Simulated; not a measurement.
# TeClAg3S3, BLYP: a self-consistent calculation at fixed positions

Program: an electronic-structure code (development build), plane waves with its own PAW datasets. The cell is a known structure type with other elements put in, then strained and with its atoms displaced. It was generated, and needn't be a real material.

## Input

Lengths are in Å, energies in eV and positions fractional. Keys for the starting density, mixing and convergence are left out.

```yaml
crystal:
  lattice:
    - [3.875244, 2.247939, 3.661474]
    - [-3.888162, 2.244267, 3.677436]
    - [-0.009639, -4.474054, 3.658331]
  atoms:
    - { symbol: Te, position: [0.250958, 0.249784, 0.245406] }
    - { symbol: Cl, position: [0.564304, 0.576036, 0.566011] }
    - { symbol: Ag, position: [0.761087, 0.201023, 0.765167] }
    - { symbol: Ag, position: [0.75557, 0.766773, 0.198744] }
    - { symbol: Ag, position: [0.211797, 0.762647, 0.772877] }
    - { symbol: S, position: [0.976843, 0.464874, 0.98149] }
    - { symbol: S, position: [0.966551, 0.97263, 0.457004] }
    - { symbol: S, position: [0.448753, 0.982777, 0.98864] }
kpoints:
  mp_grid: { grid: [3, 3, 3], shift: [0.0, 0.0, 0.0] }
magnetization:
  spin_polarized: false
scf:
  occupations: { method: fermi_dirac, width: 0.0112 }
  lower_state_search: "off"
hamiltonian:
  pseudopotentials: { kind: paw }
  xc: blyp
basis:
  ecutwfc: 420
```

## Result

- Free energy: -33619.7466 eV per cell, -4202.4683 eV per atom (its zero depends on the PAW datasets)
- Energy extrapolated to zero smearing: -33619.7466 eV per cell
- Valence electrons: 98
- k-points at the start of the run: 14
- Spin: not polarised

Electrons near each atom are the smooth valence density's integral over a sphere (radii in Å: Te 1.40, Cl 1.28, Ag 1.40, S 1.32). The spheres may overlap, only waves up to 11 Å⁻¹ are summed, and the values aren't ionic charges.

| Atom | Electrons |
|---|---|
| Te 1 | 14.01 |
| Cl 2 | 6.29 |
| Ag 3 | 18.09 |
| Ag 4 | 18.17 |
| Ag 5 | 18.14 |
| S 6 | 5.39 |
| S 7 | 5.33 |
| S 8 | 5.46 |

Long-wave Fourier components of the smooth valence density, as its integral over the cell times exp(-iG·r), in electrons:

| h k l | d, Å | Re | Im |
|---|---|---|---|
| 0 1 0 | 5.747 | 7.84 | 7.08 |
| 1 0 0 | 5.733 | 5.21 | 6.37 |
| 0 0 1 | 5.726 | 9.25 | 6.06 |
| 1 1 0 | 4.263 | 2.75 | 2.79 |
| 0 1 1 | 4.261 | 3.02 | 3.32 |
| 1 0 1 | 4.245 | 3.22 | 2.05 |
| 1 0 -1 | 3.882 | -0.44 | -0.92 |
| 1 -1 0 | 3.882 | -0.74 | 1.73 |
| 0 1 -1 | 3.879 | -0.07 | 0.78 |
| 1 1 1 | 3.666 | -15.2 | 52.1 |
| 1 -1 -1 | 3.217 | -10.6 | 46.2 |
| 1 1 -1 | 3.216 | -9.91 | -47.1 |
| 1 -1 1 | 3.209 | -10.6 | -47.3 |
| 0 2 0 | 2.874 | -34.3 | -2.95 |

This state isn't known to be the ground state.
